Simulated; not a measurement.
# Ta2Ge4, PBE: a self-consistent calculation at fixed positions

Program: an electronic-structure code (development build), plane waves with its own PAW datasets. The cell is a known structure type with other elements put in, then strained and with its atoms displaced. It was generated, and needn't be a real material.

## Input

Lengths are in Å, energies in eV and positions fractional. Keys for the starting density, mixing and convergence are left out.

```yaml
crystal:
  lattice:
    - [-0.046686, 2.568065, 4.414941]
    - [-0.027644, -2.457098, 4.349993]
    - [4.588588, 2.495803, -0.005859]
  atoms:
    - { symbol: Ta, position: [0.025179, 0.947057, 0.002222] }
    - { symbol: Ta, position: [0.279588, 0.244429, 0.482784] }
    - { symbol: Ge, position: [0.694737, 0.306029, 0.628987] }
    - { symbol: Ge, position: [0.344223, 0.676395, 0.340663] }
    - { symbol: Ge, position: [0.585649, 0.910879, 0.786716] }
    - { symbol: Ge, position: [0.921476, 0.598285, 0.193846] }
kpoints:
  mp_grid: { grid: [5, 5, 4], shift: [0.5, 0.5, 0.0] }
magnetization:
  spin_polarized: false
scf:
  occupations: { method: fermi_dirac }
  lower_state_search: "off"
hamiltonian:
  pseudopotentials: { kind: paw }
  xc: pbe
basis:
  ecutwfc: 420
```

## Result

- Free energy: -37044.4828 eV per cell, -6174.0805 eV per atom (its zero depends on the PAW datasets)
- Energy extrapolated to zero smearing: -37044.4421 eV per cell
- Valence electrons: 82
- k-points at the start of the run: 51
- Spin: not polarised

Electrons near each atom are the smooth valence density's integral over a sphere (radii in Å: Ta 1.40, Ge 1.40). The spheres may overlap, only waves up to 11 Å⁻¹ are summed, and the values aren't ionic charges.

| Atom | Electrons |
|---|---|
| Ta 1 | 11.20 |
| Ta 2 | 11.32 |
| Ge 3 | 13.20 |
| Ge 4 | 13.24 |
| Ge 5 | 13.14 |
| Ge 6 | 13.29 |

Long-wave Fourier components of the smooth valence density, as its integral over the cell times exp(-iG·r), in electrons:

| h k l | d, Å | Re | Im |
|---|---|---|---|
| 0 0 1 | 4.598 | -7.54 | -2.14 |
| 1 1 0 | 4.381 | -0.06 | 2.67 |
| 1 0 0 | 3.997 | -2.81 | 2.30 |
| 1 0 1 | 3.952 | 0.37 | -7.92 |
| 0 1 -1 | 3.906 | -3.19 | -2.12 |
| 0 1 0 | 3.900 | -0.06 | 6.05 |
| 1 1 -1 | 3.198 | -4.59 | 2.17 |
| 1 1 1 | 3.146 | -3.75 | 0.39 |
| 1 0 -1 | 2.534 | 24.9 | 17.6 |
| 1 -1 1 | 2.512 | -0.37 | -4.50 |
| 0 1 -2 | 2.501 | 18.3 | -21.2 |
| 1 0 2 | 2.499 | 23.4 | -20.2 |
| 0 1 1 | 2.496 | 20.1 | 25.7 |
| 2 1 0 | 2.472 | -2.43 | -0.88 |

This state isn't known to be the ground state.
